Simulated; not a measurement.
# Cd4Au3K, PBE: a self-consistent calculation at fixed positions

Program: an electronic-structure code (development build), plane waves with its own PAW datasets. The cell is a known structure type with other elements put in, then strained and with its atoms displaced. It was generated, and needn't be a real material.

## Input

Lengths are in Å, energies in eV and positions fractional. Keys for the starting density, mixing and convergence are left out.

```yaml
crystal:
  lattice:
    - [2.130824, 3.688211, 0.004897]
    - [-2.136912, 3.691726, 0.007951]
    - [-0.006144, -2.440122, 11.419538]
  atoms:
    - { symbol: Cd, position: [0.081179, 0.083514, 0.272316] }
    - { symbol: Cd, position: [0.933734, 0.892183, 0.730187] }
    - { symbol: Cd, position: [0.298814, 0.312469, 0.903395] }
    - { symbol: Cd, position: [0.704789, 0.683129, 0.091163] }
    - { symbol: Au, position: [0.230575, 0.21283, 0.681577] }
    - { symbol: Au, position: [0.785155, 0.758342, 0.316208] }
    - { symbol: Au, position: [0.011048, 0.989334, 0.005909] }
    - { symbol: K, position: [0.495311, 0.500985, 0.499092] }
kpoints:
  mp_grid: { grid: [5, 5, 2], shift: [0.5, 0.5, 0.0] }
magnetization:
  spin_polarized: false
scf:
  occupations: { method: fermi_dirac }
  lower_state_search: "off"
hamiltonian:
  pseudopotentials: { kind: paw }
  xc: pbe
basis:
  ecutwfc: 420
```

## Result

- Free energy: -74002.2906 eV per cell, -9250.2863 eV per atom (its zero depends on the PAW datasets)
- Energy extrapolated to zero smearing: -74002.2404 eV per cell
- Valence electrons: 146
- k-points at the start of the run: 26
- Spin: not polarised

Electrons near each atom are the smooth valence density's integral over a sphere (radii in Å: Cd 1.40, Au 1.40, K 1.40). The spheres may overlap, only waves up to 11 Å⁻¹ are summed, and the values aren't ionic charges.

| Atom | Electrons |
|---|---|
| Cd 1 | 19.05 |
| Cd 2 | 19.03 |
| Cd 3 | 18.93 |
| Cd 4 | 18.97 |
| Au 5 | 18.12 |
| Au 6 | 18.13 |
| Au 7 | 18.03 |
| K 8 | 7.92 |

Long-wave Fourier components of the smooth valence density, as its integral over the cell times exp(-iG·r), in electrons:

| h k l | d, Å | Re | Im |
|---|---|---|---|
| 0 0 1 | 11.424 | 21.8 | -0.24 |
| 0 0 2 | 5.712 | -18.7 | -0.45 |
| 0 0 3 | 3.808 | 40.3 | -1.70 |
| 0 1 0 | 3.677 | 24.4 | 3.04 |
| 1 0 0 | 3.671 | 30.5 | -2.52 |
| 1 1 -1 | 3.667 | 26.5 | 1.50 |
| 0 1 -1 | 3.612 | -18.2 | 0.39 |
| 1 1 0 | 3.610 | -14.7 | -0.58 |
| 1 0 -1 | 3.609 | -20.2 | 1.45 |
| 0 1 1 | 3.398 | 26.1 | 1.35 |
| 1 0 1 | 3.391 | 31.9 | -1.16 |
| 1 1 -2 | 3.385 | 29.3 | 0.41 |
| 1 1 1 | 3.254 | -30.5 | -0.96 |
| 0 1 -2 | 3.250 | -31.7 | 1.22 |

This state isn't known to be the ground state.
